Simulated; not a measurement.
# Bi4Ni4O12, PBE +U: a self-consistent calculation at fixed positions

Program: an electronic-structure code (development build), plane waves with its own PAW datasets. The cell is a known structure type with other elements put in, at an estimated volume. It was generated, and needn't be a real material.

## Input

Lengths are in Å, energies in eV and positions fractional. Keys for the starting density, mixing and convergence are left out.

```yaml
crystal:
  lattice:
    - [2.74868988, 4.76086794, 0.0]
    - [-2.74868988, 4.76086794, 0.0]
    - [-5.49737977, 3.17390468, 9.11372387]
  atoms:
    - { symbol: Bi, position: [0.0006, 0.9988, 0.0009] }
    - { symbol: Bi, position: [0.0006, 0.9988, 0.5009] }
    - { symbol: Bi, position: [0.5006, 0.9988, 0.2509] }
    - { symbol: Bi, position: [0.5006, 0.9988, 0.7509] }
    - { symbol: Ni, position: [0.2207, 0.5586, 0.33105], spin: 2.0 }
    - { symbol: Ni, position: [0.2207, 0.5586, 0.83105], spin: 2.0 }
    - { symbol: Ni, position: [0.7207, 0.5586, 0.08105], spin: -2.0 }
    - { symbol: Ni, position: [0.7207, 0.5586, 0.58105], spin: -2.0 }
    - { symbol: O, position: [0.4017, 0.6623, 0.4319] }
    - { symbol: O, position: [0.4017, 0.6623, 0.9319] }
    - { symbol: O, position: [0.936, 0.5379, 0.4319] }
    - { symbol: O, position: [0.936, 0.5379, 0.9319] }
    - { symbol: O, position: [0.5261, 0.0722, 0.4319] }
    - { symbol: O, position: [0.5261, 0.0722, 0.9319] }
    - { symbol: O, position: [0.436, 0.6623, 0.1819] }
    - { symbol: O, position: [0.436, 0.6623, 0.6819] }
    - { symbol: O, position: [0.0261, 0.5379, 0.1819] }
    - { symbol: O, position: [0.0261, 0.5379, 0.6819] }
    - { symbol: O, position: [0.9017, 0.0722, 0.1819] }
    - { symbol: O, position: [0.9017, 0.0722, 0.6819] }
kpoints:
  mp_grid: { grid: [4, 5, 2], shift: [0.0, 0.0, 0.5] }
magnetization:
  spin_polarized: true
scf:
  occupations: { method: fermi_dirac }
hamiltonian:
  pseudopotentials: { kind: paw }
  xc: pbe
  hubbard:
    projectors: all-electron-ortho-atomic
    sites: [{ species: Ni, l: d, u: 5.9, j: 0.66 }]
basis:
  ecutwfc: 420
```

## Result

- Free energy: -79736.1414 eV per cell, -3986.8071 eV per atom (its zero depends on the PAW datasets)
- Energy extrapolated to zero smearing: -79735.9957 eV per cell
- Valence electrons: 204
- k-points at the start of the run: 20
- Spin: collinear

Electrons near each atom are the smooth valence density's integral over a sphere (radii in Å: Bi 1.40, Ni 1.38, O 0.95). The spheres may overlap, only waves up to 11 Å⁻¹ are summed, and the values aren't ionic charges. The spin moments are the program's own, from other spheres that don't overlap.

| Atom | Electrons | Spin moment, μB |
|---|---|---|
| Bi 1 | 12.69 | 0.01 |
| Bi 2 | 12.69 | 0.01 |
| Bi 3 | 12.69 | 0.01 |
| Bi 4 | 12.69 | 0.01 |
| Ni 5 | 18.10 | -1.41 |
| Ni 6 | 18.10 | -1.41 |
| Ni 7 | 18.10 | -1.41 |
| Ni 8 | 18.10 | -1.41 |
| O 9 | 5.65 | 0.13 |
| O 10 | 5.65 | 0.13 |
| O 11 | 5.65 | 0.13 |
| O 12 | 5.65 | 0.13 |
| O 13 | 5.65 | 0.13 |
| O 14 | 5.65 | 0.13 |
| O 15 | 5.65 | 0.13 |
| O 16 | 5.65 | 0.13 |
| O 17 | 5.65 | 0.13 |
| O 18 | 5.65 | 0.13 |
| O 19 | 5.65 | 0.13 |
| O 20 | 5.65 | 0.13 |

Long-wave Fourier components of the smooth valence density, as the integral over the cell of the density times exp(-iG·r), in electrons:

| h k l | d, Å | Re | Im |
|---|---|---|---|
| 1 0 -2 | 3.907 | -28.3 | 34.8 |
| 1 1 2 | 3.907 | -28.3 | -34.8 |
| 0 1 0 | 3.907 | -28.3 | 34.8 |
| 0 1 4 | 2.776 | 57.6 | 22.9 |
| 1 1 -2 | 2.776 | 57.6 | -22.9 |
| 1 0 2 | 2.776 | 57.6 | 22.9 |
| 1 2 2 | 2.749 | 61.2 | 0.00 |
| 2 1 0 | 2.749 | 61.2 | 0.00 |
| 1 -1 -2 | 2.749 | 61.2 | 0.00 |
| 1 2 0 | 2.354 | 16.2 | 14.0 |
| 1 2 4 | 2.354 | -16.2 | 14.0 |
| 1 -1 -4 | 2.354 | 16.2 | 14.0 |
| 2 1 2 | 2.354 | 16.2 | -14.0 |
| 2 1 -2 | 2.354 | -16.2 | -14.0 |

This state isn't known to be the ground state.
